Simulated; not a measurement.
# PbFeO3, r2SCANh: a self-consistent calculation at fixed positions

Program: an electronic-structure code (development build), plane waves with its own PAW datasets. The cell is a known structure type with other elements put in, at an estimated volume. It was generated, and needn't be a real material.

## Input

Lengths are in Å, energies in eV and positions fractional. Keys for the starting density, mixing and convergence are left out.

```yaml
crystal:
  lattice:
    - [3.8749835, 0.0, 0.0]
    - [0.0, 3.8749835, 0.0]
    - [0.0, 0.0, 3.8749835]
  atoms:
    - { symbol: Pb, position: [0.0, 0.0, 0.0] }
    - { symbol: Fe, position: [0.5, 0.5, 0.5], spin: 4.0 }
    - { symbol: O, position: [0.5, 0.5, 0.0] }
    - { symbol: O, position: [0.5, 0.0, 0.5] }
    - { symbol: O, position: [0.0, 0.5, 0.5] }
kpoints:
  mp_grid: { grid: [3, 3, 3], shift: [0, 0, 0] }
magnetization:
  spin_polarized: true
scf:
  occupations: { method: gaussian, width: 0.0215 }
  lower_state_search: full
hamiltonian:
  pseudopotentials: { kind: paw }
  xc: r2scanh
basis:
  ecutwfc: 500
```

## Result

The hybrid ran on the mesh above. Its free energy and density were then corrected to a 5×5×5 mesh, by adding the change that an r2SCAN run showed between the two meshes.

- Free energy: -18108.6382 eV per cell, -3621.7276 eV per atom (its zero depends on the PAW datasets)
- Valence electrons: 48
- Spin: collinear
- Total spin moment of the cell: about 4.0 μB

Electrons near each atom are the smooth valence density's integral over a sphere (radii in Å: Pb 1.40, Fe 1.40, O 0.95). The spheres may overlap, only waves up to 11 Å⁻¹ are summed, and the values aren't ionic charges. The spin moments are the program's own, from other spheres that don't overlap.

| Atom | Electrons | Spin moment, μB |
|---|---|---|
| Pb 1 | 11.78 | 0.01 |
| Fe 2 | 16.37 | 3.43 |
| O 3 | 5.69 | 0.06 |
| O 4 | 5.70 | 0.06 |
| O 5 | 5.69 | 0.06 |

Long-wave Fourier components of the smooth valence density, as its integral over the cell times exp(-iG·r), in electrons:

| h k l | d, Å | Re | Im |
|---|---|---|---|
| 0 0 1 | 3.875 | -8.37 | 0.00 |
| 0 1 0 | 3.875 | -8.37 | 0.00 |
| 1 0 0 | 3.875 | -8.37 | 0.00 |
| 0 1 1 | 2.740 | 13.1 | 0.00 |
| 0 1 -1 | 2.740 | 13.1 | 0.00 |
| 1 0 1 | 2.740 | 13.1 | 0.00 |
| 1 0 -1 | 2.740 | 13.1 | 0.00 |
| 1 1 0 | 2.740 | 13.1 | 0.00 |
| 1 -1 0 | 2.740 | 13.1 | 0.00 |
| 1 1 1 | 2.237 | 6.52 | 0.00 |
| 1 1 -1 | 2.237 | 6.52 | 0.00 |
| 1 -1 1 | 2.237 | 6.52 | 0.00 |
| 1 -1 -1 | 2.237 | 6.52 | 0.00 |
| 0 0 2 | 1.938 | 20.8 | 0.00 |

This state isn't known to be the ground state. A hybrid can settle in a wrong state on a partly filled d or f shell, so these values are doubtful.
